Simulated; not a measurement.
# Ca, PBE: a self-consistent calculation at fixed positions

Program: an electronic-structure code (development build), plane waves with its own PAW datasets. The cell is a known structure type with other elements put in, then strained and with its atoms displaced. It was generated, and needn't be a real material.

## Input

Lengths are in Å, energies in eV and positions fractional. Keys for the starting density, mixing and convergence are left out.

```yaml
crystal:
  lattice:
    - [-0.007233, 2.411308, 2.419474]
    - [2.439021, -0.016189, 2.42843]
    - [2.431972, 2.413215, -0.00914]
  atoms:
    - { symbol: Ca, position: [0.061169, 0.8128, 0.147948] }
kpoints:
  mp_grid: { grid: [6, 6, 6], shift: [0.0, 0.5, 0.0] }
magnetization:
  spin_polarized: false
scf:
  occupations: { method: fermi_dirac }
  lower_state_search: "off"
hamiltonian:
  pseudopotentials: { kind: paw }
  xc: pbe
basis:
  ecutwfc: 420
```

## Result

- Free energy: -1816.4838 eV per cell, -1816.4838 eV per atom (its zero depends on the PAW datasets)
- Energy extrapolated to zero smearing: -1816.4694 eV per cell
- Valence electrons: 10
- k-points at the start of the run: 108
- Spin: not polarised

Electrons near each atom are the smooth valence density's integral over a sphere (radii in Å: Ca 1.40). The spheres may overlap, only waves up to 11 Å⁻¹ are summed, and the values aren't ionic charges.

| Atom | Electrons |
|---|---|
| Ca 1 | 8.55 |

Long-wave Fourier components of the smooth valence density, as its integral over the cell times exp(-iG·r), in electrons:

| h k l | d, Å | Re | Im |
|---|---|---|---|
| 0 1 0 | 2.817 | 2.01 | 4.84 |
| 0 0 1 | 2.807 | 3.12 | -4.19 |
| 1 0 0 | 2.804 | 4.84 | -1.96 |
| 1 1 1 | 2.792 | 5.15 | -0.71 |
| 0 1 1 | 2.439 | 4.54 | 1.14 |
| 1 1 0 | 2.429 | 3.28 | 3.32 |
| 1 0 1 | 2.420 | 1.18 | -4.50 |
| 1 -1 0 | 1.723 | 0.03 | -2.78 |
| 1 0 -1 | 1.721 | 2.37 | 1.44 |
| 1 2 1 | 1.721 | 1.41 | 2.39 |
| 0 1 -1 | 1.721 | -1.42 | 2.39 |
| 1 1 2 | 1.713 | 1.33 | -2.41 |
| 2 1 1 | 1.708 | 2.37 | -1.36 |
| 0 2 1 | 1.472 | 0.28 | 1.88 |

This state isn't known to be the ground state.
